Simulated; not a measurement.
# Fe4C4O12, PBE +U: a self-consistent calculation at fixed positions

Program: an electronic-structure code (development build), plane waves with its own PAW datasets. The cell matches entry 2104757 of the Crystallography Open Database, at 1.012 times its volume per atom.

## Input

Lengths are in Å, energies in eV and positions fractional. Keys for the starting density, mixing and convergence are left out.

```yaml
crystal:
  lattice:
    - [2.35262209, 1.3582794, 5.14819499]
    - [-2.35262209, 1.3582794, 5.14819499]
    - [0.0, -5.43313769, 10.29638999]
  atoms:
    - { symbol: Fe, position: [0.0, 0.0, 0.0], spin: 4.0 }
    - { symbol: Fe, position: [0.0, 0.0, 0.5], spin: 4.0 }
    - { symbol: Fe, position: [0.5, 0.5, 0.25], spin: -4.0 }
    - { symbol: Fe, position: [0.5, 0.5, 0.75], spin: -4.0 }
    - { symbol: C, position: [0.25, 0.25, 0.125] }
    - { symbol: C, position: [0.25, 0.25, 0.625] }
    - { symbol: C, position: [0.75, 0.75, 0.375] }
    - { symbol: C, position: [0.75, 0.75, 0.875] }
    - { symbol: O, position: [0.52427, 0.97573, 0.125] }
    - { symbol: O, position: [0.52427, 0.97573, 0.625] }
    - { symbol: O, position: [0.25, 0.52427, 0.487865] }
    - { symbol: O, position: [0.25, 0.52427, 0.987865] }
    - { symbol: O, position: [0.97573, 0.25, 0.262135] }
    - { symbol: O, position: [0.97573, 0.25, 0.762135] }
    - { symbol: O, position: [0.47573, 0.02427, 0.375] }
    - { symbol: O, position: [0.47573, 0.02427, 0.875] }
    - { symbol: O, position: [0.75, 0.47573, 0.012135] }
    - { symbol: O, position: [0.75, 0.47573, 0.512135] }
    - { symbol: O, position: [0.02427, 0.75, 0.237865] }
    - { symbol: O, position: [0.02427, 0.75, 0.737865] }
kpoints:
  mp_grid: { grid: [5, 5, 3], shift: [0.0, 0.0, 0.0] }
magnetization:
  spin_polarized: true
scf:
  occupations: { method: gaussian, width: 0.2362 }
hamiltonian:
  pseudopotentials: { kind: paw }
  xc: pbe
  hubbard:
    projectors: all-electron-ortho-atomic
    sites: [{ species: Fe, l: d, u_eff: 6.7 }]
basis:
  ecutwfc: 420
```

## Result

- Free energy: -25725.0305 eV per cell, -1286.2515 eV per atom (its zero depends on the PAW datasets)
- Energy extrapolated to zero smearing: -25725.0305 eV per cell
- Valence electrons: 152
- k-points at the start of the run: 38
- Spin: collinear
- Total spin moment of the cell: about 0.0 μB

Electrons near each atom are the smooth valence density's integral over a sphere (radii in Å: Fe 1.40, C 1.06, O 0.95). The spheres may overlap, only waves up to 11 Å⁻¹ are summed, and the values aren't ionic charges. The spin moments are the program's own, from other spheres that don't overlap.

| Atom | Electrons | Spin moment, μB |
|---|---|---|
| Fe 1 | 15.21 | 3.52 |
| Fe 2 | 15.21 | 3.52 |
| Fe 3 | 15.21 | -3.52 |
| Fe 4 | 15.21 | -3.52 |
| C 5 | 5.91 | 0.00 |
| C 6 | 5.91 | 0.00 |
| C 7 | 5.91 | 0.00 |
| C 8 | 5.91 | 0.00 |
| O 9 | 5.99 | 0.00 |
| O 10 | 5.99 | 0.00 |
| O 11 | 5.98 | 0.00 |
| O 12 | 5.98 | 0.00 |
| O 13 | 5.98 | 0.00 |
| O 14 | 5.98 | 0.00 |
| O 15 | 5.99 | 0.00 |
| O 16 | 5.99 | 0.00 |
| O 17 | 5.98 | 0.00 |
| O 18 | 5.98 | 0.00 |
| O 19 | 5.98 | 0.00 |
| O 20 | 5.98 | 0.00 |

Long-wave Fourier components of the smooth valence density, as its integral over the cell times exp(-iG·r), in electrons:

| h k l | d, Å | Re | Im |
|---|---|---|---|
| 0 1 0 | 3.940 | -0.05 | 0.00 |
| 1 0 0 | 3.940 | 0.06 | 0.00 |
| 0 1 2 | 3.604 | 26.0 | 0.00 |
| 1 0 2 | 3.604 | 26.0 | 0.00 |
| 1 1 0 | 3.604 | 25.9 | 0.00 |
| 2 1 2 | 2.803 | 62.7 | 0.00 |
| 1 2 2 | 2.803 | 62.7 | 0.00 |
| 1 1 4 | 2.803 | 62.7 | 0.00 |
| 2 2 4 | 2.574 | -13.4 | 0.00 |
| 1 2 4 | 2.462 | -0.35 | 0.00 |
| 2 1 4 | 2.462 | 0.35 | 0.00 |
| 1 -1 0 | 2.353 | 25.8 | 0.00 |
| 1 0 -2 | 2.353 | 25.7 | 0.00 |
| 0 1 -2 | 2.353 | 25.7 | 0.00 |

This state isn't known to be the ground state.
